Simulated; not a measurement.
# O8K6Pb2, PBE: a self-consistent calculation at fixed positions

Program: an electronic-structure code (development build), plane waves with its own PAW datasets. The cell is a known structure type with other elements put in, at an estimated volume. It was generated, and needn't be a real material.

## Input

Lengths are in Å, energies in eV and positions fractional. Keys for the starting density, mixing and convergence are left out.

```yaml
crystal:
  lattice:
    - [6.340808, 0.0, 0.0]
    - [-1.727816, 6.245112, 0.0]
    - [-0.847212, -1.819056, 7.243426]
  atoms:
    - { symbol: O, position: [0.0162, 0.1015, 0.2333] }
    - { symbol: O, position: [0.9838, 0.8985, 0.7667] }
    - { symbol: K, position: [0.1629, 0.768, 0.1675] }
    - { symbol: K, position: [0.8371, 0.232, 0.8325] }
    - { symbol: O, position: [0.1826, 0.5563, 0.4253] }
    - { symbol: O, position: [0.8174, 0.4437, 0.5747] }
    - { symbol: O, position: [0.7628, 0.4766, 0.147] }
    - { symbol: O, position: [0.2372, 0.5234, 0.853] }
    - { symbol: Pb, position: [0.83999, 0.29928, 0.31531] }
    - { symbol: Pb, position: [0.16001, 0.70072, 0.68469] }
    - { symbol: K, position: [0.3489, 0.2271, 0.5393] }
    - { symbol: K, position: [0.6511, 0.7729, 0.4607] }
    - { symbol: O, position: [0.5508, 0.0606, 0.2698] }
    - { symbol: O, position: [0.4492, 0.9394, 0.7302] }
    - { symbol: K, position: [0.3304, 0.226, 0.0241] }
    - { symbol: K, position: [0.6696, 0.774, 0.9759] }
kpoints:
  mp_grid: { grid: [3, 3, 3], shift: [0.0, 0.5, 0.0] }
magnetization:
  spin_polarized: false
scf:
  occupations: { method: fermi_dirac }
  lower_state_search: "off"
hamiltonian:
  pseudopotentials: { kind: paw }
  xc: pbe
basis:
  ecutwfc: 420
```

## Result

- Free energy: -37575.0024 eV per cell, -2348.4376 eV per atom (its zero depends on the PAW datasets)
- Energy extrapolated to zero smearing: -37574.7485 eV per cell
- Valence electrons: 130
- k-points at the start of the run: 14
- Spin: not polarised

Electrons near each atom are the smooth valence density's integral over a sphere (radii in Å: O 0.95, K 1.40, Pb 1.40). The spheres may overlap, only waves up to 11 Å⁻¹ are summed, and the values aren't ionic charges.

| Atom | Electrons |
|---|---|
| O 1 | 5.61 |
| O 2 | 5.61 |
| K 3 | 7.92 |
| K 4 | 7.92 |
| O 5 | 5.62 |
| O 6 | 5.62 |
| O 7 | 5.63 |
| O 8 | 5.63 |
| Pb 9 | 12.70 |
| Pb 10 | 12.70 |
| K 11 | 7.87 |
| K 12 | 7.87 |
| O 13 | 5.60 |
| O 14 | 5.60 |
| K 15 | 7.89 |
| K 16 | 7.89 |

Long-wave Fourier components of the smooth valence density, as its integral over the cell times exp(-iG·r), in electrons:

| h k l | d, Å | Re | Im |
|---|---|---|---|
| 0 0 1 | 7.243 | -5.10 | 0.00 |
| 0 1 0 | 6.057 | -3.10 | 0.00 |
| 1 0 0 | 6.015 | 10.3 | 0.00 |
| 0 1 -1 | 5.329 | 21.7 | 0.00 |
| 1 -1 0 | 5.093 | -22.5 | 0.00 |
| 1 0 -1 | 5.091 | -14.5 | 0.00 |
| 1 -1 1 | 4.278 | 9.52 | 0.00 |
| 1 0 1 | 4.271 | 12.1 | 0.00 |
| 0 1 1 | 4.173 | -9.00 | 0.00 |
| 1 -1 -1 | 4.062 | 12.4 | 0.00 |
| 1 1 -1 | 3.751 | 15.7 | 0.00 |
| 1 1 0 | 3.747 | -0.05 | 0.00 |
| 0 0 2 | 3.622 | -12.8 | 0.00 |
| 0 1 -2 | 3.507 | -22.1 | 0.00 |

This state isn't known to be the ground state.
